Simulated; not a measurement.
# I5Si2, r2SCAN: a self-consistent calculation at fixed positions

Program: an electronic-structure code (development build), plane waves with its own PAW datasets. The cell is a crystal's, with a point defect. It was generated, and needn't be a real material.

## Input

Lengths are in Å, energies in eV and positions fractional. Keys for the starting density, mixing and convergence are left out.

```yaml
crystal:
  lattice:
    - [7.148088, -0.14654, 0.018151]
    - [-3.700951, 6.342026, -0.115299]
    - [-3.597532, 2.035723, 7.359457]
  atoms:
    - { symbol: I, position: [0.401082, 0.239924, 0.244697] }
    - { symbol: I, position: [0.758474, 0.904127, 0.256174] }
    - { symbol: I, position: [0.100839, 0.594651, 0.267175] }
    - { symbol: I, position: [0.590362, 0.754835, 0.751346] }
    - { symbol: I, position: [0.239653, 0.088864, 0.745794] }
    - { symbol: Si, position: [0.047329, 0.940565, 0.163343] }
    - { symbol: Si, position: [0.958695, 0.052115, 0.844903] }
kpoints:
  mp_grid: { grid: [3, 3, 3], shift: [0.5, 0.5, 0.0] }
magnetization:
  spin_polarized: false
scf:
  occupations: { method: fermi_dirac }
hamiltonian:
  pseudopotentials: { kind: paw }
  xc: r2scan
total_charge: 2
basis:
  ecutwfc: 500
```

## Result

- Free energy: -38923.5898 eV per cell, -5560.5128 eV per atom (its zero depends on the PAW datasets)
- Energy extrapolated to zero smearing: -38923.4733 eV per cell
- Valence electrons: 91
- k-points at the start of the run: 14
- Spin: not polarised

Electrons near each atom are the smooth valence density's integral over a sphere (radii in Å: I 1.40, Si 1.40). The spheres may overlap, only waves up to 11 Å⁻¹ are summed, and the values aren't ionic charges.

| Atom | Electrons |
|---|---|
| I 1 | 15.01 |
| I 2 | 15.01 |
| I 3 | 14.94 |
| I 4 | 14.96 |
| I 5 | 15.00 |
| Si 6 | 3.52 |
| Si 7 | 3.23 |

Long-wave Fourier components of the smooth valence density, as its integral over the cell times exp(-iG·r), in electrons:

| h k l | d, Å | Re | Im |
|---|---|---|---|
| 0 0 1 | 7.401 | 1.38 | -15.4 |
| 0 1 0 | 6.081 | 18.8 | 9.01 |
| 1 -1 -1 | 6.043 | 7.27 | -14.4 |
| 1 0 0 | 5.862 | -5.39 | -9.26 |
| 1 -1 0 | 5.540 | 21.7 | 0.09 |
| 0 1 1 | 5.377 | -0.48 | 10.0 |
| 1 0 -1 | 5.375 | -2.03 | 12.1 |
| 0 1 -1 | 4.226 | 5.85 | -11.4 |
| 1 -1 -2 | 4.127 | -12.8 | 2.54 |
| 1 0 1 | 4.079 | 2.94 | -9.86 |
| 0 0 2 | 3.700 | -59.3 | 2.17 |
| 1 -2 -1 | 3.670 | -23.4 | 9.39 |
| 1 -1 1 | 3.668 | 0.26 | 10.8 |
| 1 0 -2 | 3.612 | 8.73 | 4.79 |

This state isn't known to be the ground state.
